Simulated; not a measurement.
# Fe4O4Cl4, r2SCAN: a self-consistent calculation at fixed positions

Program: an electronic-structure code (development build), plane waves with its own PAW datasets. The cell matches entry 1010309 of the Crystallography Open Database, at 0.986 times its volume per atom.

## Input

Lengths are in Å, energies in eV and positions fractional. Keys for the starting density, mixing and convergence are left out.

```yaml
crystal:
  lattice:
    - [7.46497893, 0.0, 0.0]
    - [0.0, 7.91287766, 0.0]
    - [0.0, 0.0, 3.28459073]
  atoms:
    - { symbol: Fe, position: [0.0, 0.097, 0.5], spin: 4.0 }
    - { symbol: Fe, position: [0.5, 0.097, 0.5], spin: 4.0 }
    - { symbol: Fe, position: [0.25, 0.903, 0.0], spin: 4.0 }
    - { symbol: Fe, position: [0.75, 0.903, 0.0], spin: 4.0 }
    - { symbol: O, position: [0.0, 0.917, 0.0], spin: 0.0 }
    - { symbol: O, position: [0.5, 0.917, 0.0], spin: 0.0 }
    - { symbol: O, position: [0.25, 0.083, 0.5], spin: 0.0 }
    - { symbol: O, position: [0.75, 0.083, 0.5], spin: 0.0 }
    - { symbol: Cl, position: [0.0, 0.305, 0.0], spin: 0.0 }
    - { symbol: Cl, position: [0.5, 0.305, 0.0], spin: 0.0 }
    - { symbol: Cl, position: [0.25, 0.695, 0.5], spin: 0.0 }
    - { symbol: Cl, position: [0.75, 0.695, 0.5], spin: 0.0 }
kpoints:
  mp_grid: { grid: [3, 3, 6], shift: [0.0, 0.5, 0.5] }
magnetization:
  spin_polarized: true
scf:
  occupations: { method: fermi_dirac }
hamiltonian:
  pseudopotentials: { kind: paw }
  xc: r2scan
basis:
  ecutwfc: 500
```

## Result

- Free energy: -24556.9326 eV per cell, -2046.4110 eV per atom (its zero depends on the PAW datasets)
- Energy extrapolated to zero smearing: -24556.9284 eV per cell
- Valence electrons: 116
- k-points at the start of the run: 27 (the crystal's symmetry wasn't imposed)
- Spin: collinear
- Total spin moment of the cell: about 0.0 μB

Electrons near each atom are the smooth valence density's integral over a sphere (radii in Å: Fe 1.40, O 0.95, Cl 1.28). The spheres may overlap, only waves up to 11 Å⁻¹ are summed, and the values aren't ionic charges. The spin moments are the program's own, from other spheres that don't overlap.

| Atom | Electrons | Spin moment, μB |
|---|---|---|
| Fe 1 | 15.95 | -3.66 |
| Fe 2 | 15.95 | 3.66 |
| Fe 3 | 15.95 | -3.66 |
| Fe 4 | 15.95 | 3.66 |
| O 5 | 5.78 | -0.17 |
| O 6 | 5.78 | 0.17 |
| O 7 | 5.78 | -0.17 |
| O 8 | 5.78 | 0.17 |
| Cl 9 | 6.28 | -0.22 |
| Cl 10 | 6.28 | 0.22 |
| Cl 11 | 6.28 | -0.22 |
| Cl 12 | 6.28 | 0.22 |

Long-wave Fourier components of the smooth valence density, as its integral over the cell times exp(-iG·r), in electrons:

| h k l | d, Å | Re | Im |
|---|---|---|---|
| 0 1 0 | 7.913 | 60.3 | 0.00 |
| 0 2 0 | 3.956 | 13.0 | 0.00 |
| 2 1 0 | 3.376 | 0.00 | -32.7 |
| 2 -1 0 | 3.376 | 0.00 | 32.7 |
| 0 1 1 | 3.034 | 0.00 | 21.2 |
| 0 1 -1 | 3.034 | 0.00 | 21.2 |
| 2 2 0 | 2.715 | 0.00 | -17.9 |
| 2 -2 0 | 2.715 | 0.00 | 17.9 |
| 0 3 0 | 2.638 | -0.83 | 0.00 |
| 0 2 1 | 2.527 | 0.00 | 58.1 |
| 0 2 -1 | 2.527 | 0.00 | 58.1 |
| 2 0 1 | 2.466 | -14.2 | 0.00 |
| 2 0 -1 | 2.466 | -14.2 | 0.00 |
| 2 1 1 | 2.354 | -21.5 | 0.00 |

This state isn't known to be the ground state.
